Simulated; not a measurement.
# GeI4, r2SCAN: a self-consistent calculation at fixed positions

Program: an electronic-structure code (development build), plane waves with its own PAW datasets. The cell is a known structure type with other elements put in, then strained and with its atoms displaced. It was generated, and needn't be a real material.

## Input

Lengths are in Å, energies in eV and positions fractional. Keys for the starting density, mixing and convergence are left out.

```yaml
crystal:
  lattice:
    - [5.803905, -0.267889, -0.188043]
    - [-0.267889, 5.944457, -0.181719]
    - [-0.188043, -0.181719, 6.195103]
  atoms:
    - { symbol: Ge, position: [0.002863, 0.969102, 0.021464] }
    - { symbol: I, position: [0.24425, 0.222485, 0.286182] }
    - { symbol: I, position: [0.748696, 0.757861, 0.264632] }
    - { symbol: I, position: [0.265364, 0.757819, 0.725249] }
    - { symbol: I, position: [0.74625, 0.247297, 0.738186] }
kpoints:
  mp_grid: { grid: [3, 3, 3], shift: [0.0, 0.0, 0.0] }
magnetization:
  spin_polarized: false
scf:
  occupations: { method: fermi_dirac }
  lower_state_search: "off"
hamiltonian:
  pseudopotentials: { kind: paw }
  xc: r2scan
basis:
  ecutwfc: 500
```

## Result

- Free energy: -34415.4735 eV per cell, -6883.0947 eV per atom (its zero depends on the PAW datasets)
- Energy extrapolated to zero smearing: -34415.4520 eV per cell
- Valence electrons: 82
- k-points at the start of the run: 14
- Spin: not polarised

Electrons near each atom are the smooth valence density's integral over a sphere (radii in Å: Ge 1.40, I 1.40). The spheres may overlap, only waves up to 11 Å⁻¹ are summed, and the values aren't ionic charges.

| Atom | Electrons |
|---|---|
| Ge 1 | 12.78 |
| I 2 | 15.10 |
| I 3 | 15.08 |
| I 4 | 15.00 |
| I 5 | 15.00 |

Long-wave Fourier components of the smooth valence density, as its integral over the cell times exp(-iG·r), in electrons:

| h k l | d, Å | Re | Im |
|---|---|---|---|
| 0 0 1 | 6.176 | 4.32 | -1.37 |
| 0 1 0 | 5.917 | 16.3 | 2.46 |
| 1 0 0 | 5.777 | 11.0 | -0.13 |
| 0 1 -1 | 4.417 | 9.18 | 6.28 |
| 1 0 -1 | 4.367 | 10.9 | 5.97 |
| 1 -1 0 | 4.342 | 10.6 | -2.86 |
| 0 1 1 | 4.142 | 10.7 | -0.64 |
| 1 0 1 | 4.085 | 10.8 | -0.84 |
| 1 1 0 | 3.952 | 10.7 | -1.41 |
| 1 -1 -1 | 3.557 | 10.8 | 44.8 |
| 1 -1 1 | 3.547 | 7.51 | -48.6 |
| 1 1 -1 | 3.472 | 11.4 | -40.5 |
| 1 1 1 | 3.202 | 10.2 | 42.8 |
| 0 0 2 | 3.088 | -30.3 | -0.87 |

This state isn't known to be the ground state.
